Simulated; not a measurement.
# SrPdSn3, PBE0: a self-consistent calculation at fixed positions

Program: an electronic-structure code (development build), plane waves with its own PAW datasets. The cell is strained, with displaced atoms. It was generated, and needn't be a real material.

## Input

Lengths are in Å, energies in eV and positions fractional. Keys for the starting density, mixing and convergence are left out.

```yaml
crystal:
  lattice:
    - [-0.016351, 4.879944, 0.080476]
    - [4.972613, -0.016351, 0.030284]
    - [2.442631, 2.33746, -5.55422]
  atoms:
    - { symbol: Sr, position: [0.046815, 0.011184, 0.919688], spin: 0.0 }
    - { symbol: Pd, position: [0.640428, 0.713571, 0.703029], spin: 1.0 }
    - { symbol: Sn, position: [0.733929, 0.238837, 0.482364], spin: 0.0 }
    - { symbol: Sn, position: [0.216878, 0.716671, 0.495586], spin: 0.0 }
    - { symbol: Sn, position: [0.409773, 0.451847, 0.184444], spin: 0.0 }
kpoints:
  mp_grid: { grid: [2, 2, 2], shift: [0, 0, 0] }
magnetization:
  spin_polarized: true
scf:
  occupations: { method: fermi_dirac }
hamiltonian:
  pseudopotentials: { kind: paw }
  xc: pbe0
basis:
  ecutwfc: 420
```

## Result

The hybrid ran on the mesh above. Its free energy and density were then corrected to a 4×4×3 mesh, by adding the change that a PBE run showed between the two meshes.

- Free energy: -28606.2069 eV per cell, -5721.2414 eV per atom (its zero depends on the PAW datasets)
- Valence electrons: 70
- k-points at the start of the run: 8
- Spin: collinear, with every site's spin moment under 0.01 μB

Electrons near each atom are the smooth valence density's integral over a sphere (radii in Å: Sr 1.40, Pd 1.40, Sn 1.40). The spheres may overlap, only waves up to 11 Å⁻¹ are summed, and the values aren't ionic charges.

| Atom | Electrons |
|---|---|
| Sr 1 | 7.98 |
| Pd 2 | 17.47 |
| Sn 3 | 12.34 |
| Sn 4 | 12.28 |
| Sn 5 | 12.31 |

Long-wave Fourier components of the smooth valence density, as its integral over the cell times exp(-iG·r), in electrons:

| h k l | d, Å | Re | Im |
|---|---|---|---|
| 0 0 1 | 5.607 | -16.6 | 6.52 |
| 0 1 0 | 4.567 | -8.47 | 10.6 |
| 1 0 0 | 4.529 | -11.0 | 3.92 |
| 0 1 1 | 4.524 | -13.3 | 3.65 |
| 1 0 1 | 4.419 | -10.8 | -4.99 |
| 1 -1 0 | 3.494 | 7.32 | 6.72 |
| 1 1 1 | 3.470 | 9.10 | -12.9 |
| 1 0 -1 | 3.016 | 13.8 | -7.10 |
| 0 1 -1 | 3.006 | 16.5 | -11.3 |
| 1 1 0 | 2.994 | 17.8 | 0.00 |
| 1 -1 -1 | 2.986 | 22.6 | -7.37 |
| 0 1 2 | 2.970 | 14.8 | 3.05 |
| 1 -1 1 | 2.946 | 17.3 | 4.67 |
| 1 0 2 | 2.920 | 15.3 | 7.28 |

This state isn't known to be the ground state.
